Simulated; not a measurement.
# Na2Co2F6, PBE +U: a self-consistent calculation at fixed positions

Program: an electronic-structure code (development build), plane waves with its own PAW datasets. The cell is a known structure type with other elements put in, at an estimated volume. It was generated, and needn't be a real material.

## Input

Lengths are in Å, energies in eV and positions fractional. Keys for the starting density, mixing and convergence are left out.

```yaml
crystal:
  lattice:
    - [3.117673, 0.0, 0.0]
    - [1.558836, -5.071706, 0.0]
    - [0.0, 0.0, -7.411048]
  atoms:
    - { symbol: Na, position: [0.7457, 0.5086, 0.75] }
    - { symbol: Na, position: [0.2543, 0.4914, 0.25] }
    - { symbol: Co, position: [0.0, 0.0, 0.0] }
    - { symbol: Co, position: [0.0, 0.0, 0.5] }
    - { symbol: F, position: [0.0842, 0.8316, 0.75] }
    - { symbol: F, position: [0.9158, 0.1684, 0.25] }
    - { symbol: F, position: [0.6278, 0.7444, 0.0563] }
    - { symbol: F, position: [0.3722, 0.2556, 0.5563] }
    - { symbol: F, position: [0.3722, 0.2556, 0.9437] }
    - { symbol: F, position: [0.6278, 0.7444, 0.4437] }
kpoints:
  mp_grid: { grid: [6, 4, 3], shift: [0.5, 0.5, 0.0] }
magnetization:
  spin_polarized: true
scf:
  occupations: { method: fermi_dirac }
hamiltonian:
  pseudopotentials: { kind: paw }
  xc: pbe
  hubbard:
    projectors: atomic
    sites: [{ species: Co, l: d, u_eff: 4.22 }]
    double_counting: amf
basis:
  ecutwfc: 420
```

## Result

- Free energy: -18084.4158 eV per cell, -1808.4416 eV per atom (its zero depends on the PAW datasets)
- Energy extrapolated to zero smearing: -18084.4158 eV per cell
- Valence electrons: 94
- k-points at the start of the run: 24
- Spin: collinear
- Total spin moment of the cell: about 2.0 μB

Electrons near each atom are the smooth valence density's integral over a sphere (radii in Å: Na 1.40, Co 1.39, F 0.96). The spheres may overlap, only waves up to 11 Å⁻¹ are summed, and the values aren't ionic charges. The spin moments are the program's own, from other spheres that don't overlap.

| Atom | Electrons | Spin moment, μB |
|---|---|---|
| Na 1 | 8.36 | 0.00 |
| Na 2 | 8.36 | 0.00 |
| Co 3 | 16.38 | 0.86 |
| Co 4 | 16.38 | 0.86 |
| F 5 | 6.75 | 0.03 |
| F 6 | 6.75 | 0.03 |
| F 7 | 6.73 | 0.03 |
| F 8 | 6.73 | 0.03 |
| F 9 | 6.73 | 0.03 |
| F 10 | 6.73 | 0.03 |

Long-wave Fourier components of the smooth valence density, as its integral over the cell times exp(-iG·r), in electrons:

| h k l | d, Å | Re | Im |
|---|---|---|---|
| 0 1 0 | 5.072 | 19.5 | 0.00 |
| 0 1 1 | 4.186 | -3.06 | 0.00 |
| 0 1 -1 | 4.186 | 3.06 | 0.00 |
| 0 0 2 | 3.705 | 18.9 | 0.00 |
| 0 1 2 | 2.992 | 32.0 | 0.00 |
| 0 1 -2 | 2.992 | 32.0 | 0.00 |
| 1 0 0 | 2.980 | 18.5 | 0.00 |
| 1 1 0 | 2.980 | 18.5 | 0.00 |
| 1 0 1 | 2.765 | -2.33 | 0.00 |
| 1 0 -1 | 2.765 | 2.33 | 0.00 |
| 1 1 1 | 2.765 | 2.34 | 0.00 |
| 1 1 -1 | 2.765 | -2.34 | 0.00 |
| 0 2 0 | 2.536 | 10.1 | 0.00 |
| 0 2 1 | 2.399 | -7.22 | 0.00 |

This state isn't known to be the ground state.
